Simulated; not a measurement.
# PdCo2O4, PBE: a self-consistent calculation at fixed positions

Program: an electronic-structure code (development build), plane waves with its own PAW datasets. The cell is a crystal's, with a point defect. It was generated, and needn't be a real material.

## Input

Lengths are in Å, energies in eV and positions fractional. Keys for the starting density, mixing and convergence are left out.

```yaml
crystal:
  lattice:
    - [4.456382, 2.486316, 0.036698]
    - [-1.49628, 2.505057, -0.074317]
    - [1.601744, 0.716135, 5.970383]
  atoms:
    - { symbol: Pd, position: [0.499779, 0.471211, 0.026368] }
    - { symbol: Co, position: [0.00197, 0.509607, 0.496775] }
    - { symbol: Co, position: [0.490486, 0.024534, 0.521813] }
    - { symbol: O, position: [0.393575, 0.489868, 0.33301] }
    - { symbol: O, position: [0.902742, 0.972437, 0.300789] }
    - { symbol: O, position: [0.122052, 0.98279, 0.709022] }
    - { symbol: O, position: [0.587455, 0.495908, 0.659614] }
kpoints:
  mp_grid: { grid: [4, 6, 3], shift: [0.5, 0.5, 0.0] }
magnetization:
  spin_polarized: false
scf:
  occupations: { method: fermi_dirac }
  lower_state_search: "off"
hamiltonian:
  pseudopotentials: { kind: paw }
  xc: pbe
basis:
  ecutwfc: 420
```

## Result

- Free energy: -19488.2670 eV per cell, -2784.0381 eV per atom (its zero depends on the PAW datasets)
- Energy extrapolated to zero smearing: -19488.1331 eV per cell
- Valence electrons: 76
- k-points at the start of the run: 36
- Spin: not polarised

Electrons near each atom are the smooth valence density's integral over a sphere (radii in Å: Pd 1.40, Co 1.39, O 0.95). The spheres may overlap, only waves up to 11 Å⁻¹ are summed, and the values aren't ionic charges.

| Atom | Electrons |
|---|---|
| Pd 1 | 17.31 |
| Co 2 | 16.76 |
| Co 3 | 17.72 |
| O 4 | 5.71 |
| O 5 | 5.45 |
| O 6 | 5.46 |
| O 7 | 5.70 |

Long-wave Fourier components of the smooth valence density, as its integral over the cell times exp(-iG·r), in electrons:

| h k l | d, Å | Re | Im |
|---|---|---|---|
| 0 0 1 | 5.952 | -23.9 | -0.86 |
| 1 0 0 | 4.887 | -15.3 | -2.27 |
| 1 0 1 | 4.455 | -10.8 | 0.62 |
| 1 0 -1 | 3.337 | -11.8 | 1.57 |
| 0 0 2 | 2.976 | 23.9 | -6.37 |
| 1 0 2 | 2.944 | -11.4 | 8.73 |
| 0 1 0 | 2.914 | -11.3 | -2.34 |
| 0 1 -1 | 2.672 | -8.08 | -4.63 |
| 0 1 1 | 2.566 | -7.65 | 2.72 |
| 2 0 1 | 2.529 | -1.35 | -1.93 |
| 1 -1 0 | 2.518 | -0.29 | -5.94 |
| 1 -1 1 | 2.497 | 34.6 | -2.34 |
| 1 1 0 | 2.488 | -0.97 | 4.64 |
| 2 0 0 | 2.443 | 35.6 | 1.13 |

This state isn't known to be the ground state.
